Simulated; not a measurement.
# K2Sn2Sb2, r2SCAN: a self-consistent calculation at fixed positions

Program: an electronic-structure code (development build), plane waves with its own PAW datasets. The cell is a known structure type with other elements put in, at an estimated volume, with no exact symmetry. It was generated, and needn't be a real material.

## Input

Lengths are in Å, energies in eV and positions fractional. Keys for the starting density, mixing and convergence are left out.

```yaml
crystal:
  lattice:
    - [2.04180463, 3.60952046, -0.0248482]
    - [-2.10423007, 3.64556157, -0.00794565]
    - [-0.05106054, -0.05719622, 12.59700324]
  atoms:
    - { symbol: K, position: [0.23161, 0.456765, 0.712289] }
    - { symbol: K, position: [0.647658, 0.678061, 0.210751] }
    - { symbol: Sn, position: [0.072626, 0.974815, 0.005095] }
    - { symbol: Sn, position: [0.023702, 0.991674, 0.503391] }
    - { symbol: Sb, position: [0.363743, 0.302556, 0.380945] }
    - { symbol: Sb, position: [0.659676, 0.706254, 0.893637] }
kpoints:
  mp_grid: { grid: [5, 5, 2], shift: [0.0, 0.0, 0.0] }
magnetization:
  spin_polarized: false
scf:
  occupations: { method: fermi_dirac, width: 0.025 }
  lower_state_search: "off"
hamiltonian:
  pseudopotentials: { kind: paw }
  xc: r2scan
basis:
  ecutwfc: 500
```

## Result

- Free energy: -28161.8370 eV per cell, -4693.6395 eV per atom (its zero depends on the PAW datasets)
- Energy extrapolated to zero smearing: -28161.8370 eV per cell
- Valence electrons: 76
- k-points at the start of the run: 26
- Spin: not polarised

Electrons near each atom are the smooth valence density's integral over a sphere (radii in Å: K 1.40, Sn 1.40, Sb 1.40). The spheres may overlap, only waves up to 11 Å⁻¹ are summed, and the values aren't ionic charges.

| Atom | Electrons |
|---|---|
| K 1 | 7.88 |
| K 2 | 7.90 |
| Sn 3 | 12.37 |
| Sn 4 | 12.27 |
| Sb 5 | 13.25 |
| Sb 6 | 13.33 |

Long-wave Fourier components of the smooth valence density, as the integral over the cell of the density times exp(-iG·r), in electrons:

| h k l | d, Å | Re | Im |
|---|---|---|---|
| 0 0 1 | 12.596 | 0.82 | -1.01 |
| 0 0 2 | 6.298 | 14.8 | 17.4 |
| 0 0 3 | 4.199 | 2.06 | 0.94 |
| 1 1 0 | 3.627 | 1.60 | -2.27 |
| 0 1 0 | 3.626 | 4.53 | 5.84 |
| 1 0 0 | 3.573 | 2.77 | -5.71 |
| 1 1 -1 | 3.494 | -2.53 | -16.2 |
| 0 1 1 | 3.487 | -5.17 | 14.6 |
| 0 1 -1 | 3.482 | 6.81 | 19.6 |
| 1 1 1 | 3.477 | -1.57 | -16.9 |
| 1 0 -1 | 3.448 | -0.58 | 6.97 |
| 1 0 1 | 3.427 | -1.83 | 16.8 |
| 1 1 -2 | 3.156 | 20.2 | 5.11 |
| 0 0 4 | 3.149 | 5.29 | 12.1 |

This state isn't known to be the ground state.
